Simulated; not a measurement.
# H2CeSi2, HSE06: a self-consistent calculation at fixed positions

Program: an electronic-structure code (development build), plane waves with its own PAW datasets. The cell is a known structure type with other elements put in, then strained and with its atoms displaced. It was generated, and needn't be a real material.

## Input

Lengths are in Å, energies in eV and positions fractional. Keys for the starting density, mixing and convergence are left out.

```yaml
crystal:
  lattice:
    - [-0.001758, 3.89197, 0.038372]
    - [3.808396, -0.001758, -0.009121]
    - [1.914202, 1.899321, -4.649798]
  atoms:
    - { symbol: H, position: [0.796948, 0.275065, 0.514201] }
    - { symbol: H, position: [0.325672, 0.755951, 0.471161] }
    - { symbol: Ce, position: [0.022911, 0.045047, 0.973796] }
    - { symbol: Si, position: [0.349359, 0.372535, 0.227209] }
    - { symbol: Si, position: [0.587984, 0.626364, 0.789981] }
kpoints:
  mp_grid: { grid: [3, 3, 3], shift: [0, 0, 0] }
magnetization:
  spin_polarized: false
scf:
  occupations: { method: cold, width: 0.0262 }
hamiltonian:
  pseudopotentials: { kind: paw }
  xc: hse06
basis:
  ecutwfc: 420
```

## Result

The hybrid ran on the mesh above. Its free energy and density were then corrected to a 5×5×4 mesh, by adding the change that a PBE run showed between the two meshes.

- Free energy: -7880.3645 eV per cell, -1576.0729 eV per atom (its zero depends on the PAW datasets)
- Valence electrons: 22
- k-points at the start of the run: 14
- Spin: not polarised

Electrons near each atom are the smooth valence density's integral over a sphere (radii in Å: H 0.66, Ce 1.40, Si 1.40). The spheres may overlap, only waves up to 11 Å⁻¹ are summed, and the values aren't ionic charges.

| Atom | Electrons |
|---|---|
| H 1 | 0.51 |
| H 2 | 0.51 |
| Ce 3 | 9.43 |
| Si 4 | 3.65 |
| Si 5 | 3.72 |

Long-wave Fourier components of the smooth valence density, as its integral over the cell times exp(-iG·r), in electrons:

| h k l | d, Å | Re | Im |
|---|---|---|---|
| 0 0 1 | 4.664 | 7.12 | 1.20 |
| 1 0 0 | 3.617 | 3.28 | -1.33 |
| 1 0 1 | 3.567 | 3.05 | -0.25 |
| 0 1 1 | 3.532 | 3.19 | -0.58 |
| 0 1 0 | 3.520 | 3.08 | -1.64 |
| 1 -1 0 | 2.723 | 3.98 | 1.15 |
| 1 1 1 | 2.721 | 3.86 | -0.22 |
| 1 0 -1 | 2.453 | 3.36 | -0.93 |
| 0 1 2 | 2.414 | 2.65 | 0.10 |
| 1 0 2 | 2.406 | 3.12 | 0.42 |
| 0 1 -1 | 2.403 | 2.81 | -1.17 |
| 1 -1 -1 | 2.369 | 3.83 | -0.29 |
| 1 1 0 | 2.361 | 3.34 | -1.52 |
| 1 1 2 | 2.340 | 3.78 | -0.53 |

This state isn't known to be the ground state.
